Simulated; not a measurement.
# K2Ge2Al2O7, PBE: a self-consistent calculation at fixed positions

Program: an electronic-structure code (development build), plane waves with its own PAW datasets. The cell is a known structure type with other elements put in, at an estimated volume. It was generated, and needn't be a real material.

## Input

Lengths are in Å, energies in eV and positions fractional. Keys for the starting density, mixing and convergence are left out.

```yaml
crystal:
  lattice:
    - [5.502983, 0.0, 0.0]
    - [-2.751492, 4.765725, 0.0]
    - [0.0, 0.0, 7.860009]
  atoms:
    - { symbol: K, position: [0.33333, 0.66667, 0.58969] }
    - { symbol: K, position: [0.66667, 0.33333, 0.41031] }
    - { symbol: Ge, position: [0.33333, 0.66667, 0.15516] }
    - { symbol: Ge, position: [0.66667, 0.33333, 0.84484] }
    - { symbol: Al, position: [0.0, 0.0, 0.21158] }
    - { symbol: Al, position: [0.0, 0.0, 0.78842] }
    - { symbol: O, position: [0.16874, 0.83126, 0.2895] }
    - { symbol: O, position: [0.16874, 0.33748, 0.2895] }
    - { symbol: O, position: [0.66252, 0.83126, 0.2895] }
    - { symbol: O, position: [0.83126, 0.16874, 0.7105] }
    - { symbol: O, position: [0.33748, 0.16874, 0.7105] }
    - { symbol: O, position: [0.83126, 0.66252, 0.7105] }
    - { symbol: O, position: [0.0, 0.0, 0.0] }
kpoints:
  mp_grid: { grid: [4, 4, 3], shift: [0.0, 0.0, 0.0] }
magnetization:
  spin_polarized: false
scf:
  occupations: { method: fermi_dirac }
  lower_state_search: "off"
hamiltonian:
  pseudopotentials: { kind: paw }
  xc: pbe
basis:
  ecutwfc: 420
```

## Result

- Free energy: -16720.0691 eV per cell, -1286.1592 eV per atom (its zero depends on the PAW datasets)
- Energy extrapolated to zero smearing: -16719.9565 eV per cell
- Valence electrons: 94
- k-points at the start of the run: 9
- Spin: not polarised

Electrons near each atom are the smooth valence density's integral over a sphere (radii in Å: K 1.40, Ge 1.40, Al 1.40, O 0.95). The spheres may overlap, only waves up to 11 Å⁻¹ are summed, and the values aren't ionic charges.

| Atom | Electrons |
|---|---|
| K 1 | 7.88 |
| K 2 | 7.88 |
| Ge 3 | 13.38 |
| Ge 4 | 13.38 |
| Al 5 | 5.21 |
| Al 6 | 5.21 |
| O 7 | 5.75 |
| O 8 | 5.75 |
| O 9 | 5.75 |
| O 10 | 5.75 |
| O 11 | 5.75 |
| O 12 | 5.75 |
| O 13 | 5.87 |

Long-wave Fourier components of the smooth valence density, as its integral over the cell times exp(-iG·r), in electrons:

| h k l | d, Å | Re | Im |
|---|---|---|---|
| 0 0 1 | 7.860 | -0.77 | 0.00 |
| 1 0 0 | 4.766 | -5.01 | 0.00 |
| 1 -1 0 | 4.766 | -5.01 | 0.00 |
| 0 1 0 | 4.766 | -5.01 | 0.00 |
| 0 1 1 | 4.075 | 22.9 | 0.00 |
| 0 1 -1 | 4.075 | -15.0 | 0.00 |
| 1 0 1 | 4.075 | -15.0 | 0.00 |
| 1 0 -1 | 4.075 | 22.9 | 0.00 |
| 1 -1 1 | 4.075 | 22.9 | 0.00 |
| 1 -1 -1 | 4.075 | -15.0 | 0.00 |
| 0 0 2 | 3.930 | -26.5 | 0.00 |
| 0 1 2 | 3.032 | 21.0 | 0.00 |
| 0 1 -2 | 3.032 | -18.2 | 0.00 |
| 1 0 2 | 3.032 | -18.2 | 0.00 |

This state isn't known to be the ground state.
